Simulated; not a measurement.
# Rb4Zn12, a composed functional: a self-consistent calculation at fixed positions

Program: an electronic-structure code (development build), plane waves with its own PAW datasets. The cell is a known structure type with other elements put in, then strained and with its atoms displaced. It was generated, and needn't be a real material.

## Input

Lengths are in Å, energies in eV and positions fractional. Keys for the starting density, mixing and convergence are left out.

```yaml
crystal:
  lattice:
    - [5.269915, -0.025138, -0.040208]
    - [-0.037098, 7.702355, -0.039343]
    - [-0.065496, -0.043426, 8.703009]
  atoms:
    - { symbol: Rb, position: [0.249527, 0.466973, 0.828099] }
    - { symbol: Rb, position: [0.253239, 0.025088, 0.330848] }
    - { symbol: Rb, position: [0.744321, 0.528675, 0.171962] }
    - { symbol: Rb, position: [0.753102, 0.967328, 0.662803] }
    - { symbol: Zn, position: [0.259655, 0.359146, 0.161079] }
    - { symbol: Zn, position: [0.256708, 0.15281, 0.666853] }
    - { symbol: Zn, position: [0.739204, 0.645519, 0.835204] }
    - { symbol: Zn, position: [0.746905, 0.857621, 0.336198] }
    - { symbol: Zn, position: [0.257168, 0.549085, 0.375363] }
    - { symbol: Zn, position: [0.247607, 0.952385, 0.875058] }
    - { symbol: Zn, position: [0.757899, 0.453227, 0.630477] }
    - { symbol: Zn, position: [0.754862, 0.047331, 0.132413] }
    - { symbol: Zn, position: [0.255529, 0.731963, 0.572659] }
    - { symbol: Zn, position: [0.262379, 0.76563, 0.071767] }
    - { symbol: Zn, position: [0.751328, 0.262039, 0.426503] }
    - { symbol: Zn, position: [0.74832, 0.24143, 0.925482] }
kpoints:
  mp_grid: { grid: [4, 3, 2], shift: [0.5, 0.5, 0.5] }
magnetization:
  spin_polarized: false
scf:
  occupations: { method: cold, width: 0.0104 }
  lower_state_search: "off"
hamiltonian:
  pseudopotentials: { kind: paw }
  xc: { exchange: r2scan, correlation: pbe }
basis:
  ecutwfc: 500
```

## Result

- Free energy: -52999.0197 eV per cell, -3312.4387 eV per atom (its zero depends on the PAW datasets)
- Energy extrapolated to zero smearing: -52999.0195 eV per cell
- Valence electrons: 180
- k-points at the start of the run: 12
- Spin: not polarised

Electrons near each atom are the smooth valence density's integral over a sphere (radii in Å: Rb 1.40, Zn 1.40). The spheres may overlap, only waves up to 11 Å⁻¹ are summed, and the values aren't ionic charges.

| Atom | Electrons |
|---|---|
| Rb 1 | 7.64 |
| Rb 2 | 7.63 |
| Rb 3 | 7.63 |
| Rb 4 | 7.62 |
| Zn 5 | 11.16 |
| Zn 6 | 11.14 |
| Zn 7 | 11.18 |
| Zn 8 | 11.20 |
| Zn 9 | 11.28 |
| Zn 10 | 11.24 |
| Zn 11 | 11.25 |
| Zn 12 | 11.23 |
| Zn 13 | 11.19 |
| Zn 14 | 11.16 |
| Zn 15 | 11.15 |
| Zn 16 | 11.11 |

Long-wave Fourier components of the smooth valence density, as its integral over the cell times exp(-iG·r), in electrons:

| h k l | d, Å | Re | Im |
|---|---|---|---|
| 0 0 1 | 8.702 | -0.35 | 0.13 |
| 0 1 0 | 7.702 | -0.87 | 0.02 |
| 0 1 -1 | 5.797 | 4.27 | 1.16 |
| 0 1 1 | 5.738 | 5.63 | -1.75 |
| 1 0 0 | 5.269 | -2.90 | 0.03 |
| 1 0 -1 | 4.538 | -1.24 | -1.52 |
| 1 0 1 | 4.477 | -0.20 | 0.12 |
| 1 -1 0 | 4.369 | -14.5 | 1.86 |
| 0 0 2 | 4.351 | -8.60 | 0.07 |
| 1 1 0 | 4.329 | 16.4 | -0.71 |
| 1 -1 -1 | 3.915 | -25.4 | -1.51 |
| 1 1 -1 | 3.905 | -25.6 | -0.02 |
| 1 -1 1 | 3.894 | 27.3 | -1.13 |
| 0 2 0 | 3.851 | 4.23 | 1.15 |

This state isn't known to be the ground state.
